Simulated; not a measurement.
# PdTe2, r2SCAN: a self-consistent calculation at fixed positions

Program: an electronic-structure code (development build), plane waves with its own PAW datasets. The cell matches entry 2004955 of the Crystallography Open Database, at 0.979 times its volume per atom.

## Input

Lengths are in Å, energies in eV and positions fractional. Keys for the starting density, mixing and convergence are left out.

```yaml
crystal:
  lattice:
    - [3.99576313, 0.0, 0.0]
    - [-1.99788157, 3.46043613, 0.0]
    - [0.0, 0.0, 5.07712149]
  atoms:
    - { symbol: Pd, position: [0.0, 0.0, 0.0] }
    - { symbol: Te, position: [0.3333, 0.6667, 0.26628] }
    - { symbol: Te, position: [0.6667, 0.3333, 0.73372] }
kpoints:
  mp_grid: { grid: [5, 5, 4], shift: [0.0, 0.0, 0.0] }
magnetization:
  spin_polarized: false
scf:
  occupations: { method: gaussian, width: 0.0129 }
  lower_state_search: "off"
hamiltonian:
  pseudopotentials: { kind: paw }
  xc: r2scan
basis:
  ecutwfc: 500
```

## Result

- Free energy: -20976.3260 eV per cell, -6992.1087 eV per atom (its zero depends on the PAW datasets)
- Energy extrapolated to zero smearing: -20976.3258 eV per cell
- Valence electrons: 50
- k-points at the start of the run: 33
- Spin: not polarised

Electrons near each atom are the smooth valence density's integral over a sphere (radii in Å: Pd 1.40, Te 1.40). The spheres may overlap, only waves up to 11 Å⁻¹ are summed, and the values aren't ionic charges.

| Atom | Electrons |
|---|---|
| Pd 1 | 17.51 |
| Te 2 | 14.12 |
| Te 3 | 14.12 |

Long-wave Fourier components of the smooth valence density, as its integral over the cell times exp(-iG·r), in electrons:

| h k l | d, Å | Re | Im |
|---|---|---|---|
| 0 0 1 | 5.077 | 12.6 | 0.00 |
| 1 0 0 | 3.460 | 2.43 | 0.00 |
| 0 1 0 | 3.460 | 2.43 | 0.00 |
| 1 -1 0 | 3.460 | 2.41 | 0.00 |
| 0 1 1 | 2.859 | 27.5 | 0.00 |
| 0 1 -1 | 2.859 | -3.35 | 0.00 |
| 1 0 1 | 2.859 | -3.35 | 0.00 |
| 1 0 -1 | 2.859 | 27.5 | 0.00 |
| 1 -1 1 | 2.859 | 27.5 | 0.00 |
| 1 -1 -1 | 2.859 | -3.34 | 0.00 |
| 0 0 2 | 2.539 | -5.61 | 0.00 |
| 0 1 2 | 2.047 | 11.5 | 0.00 |
| 0 1 -2 | 2.047 | 15.8 | 0.00 |
| 1 0 2 | 2.047 | 15.8 | 0.00 |

This state isn't known to be the ground state.
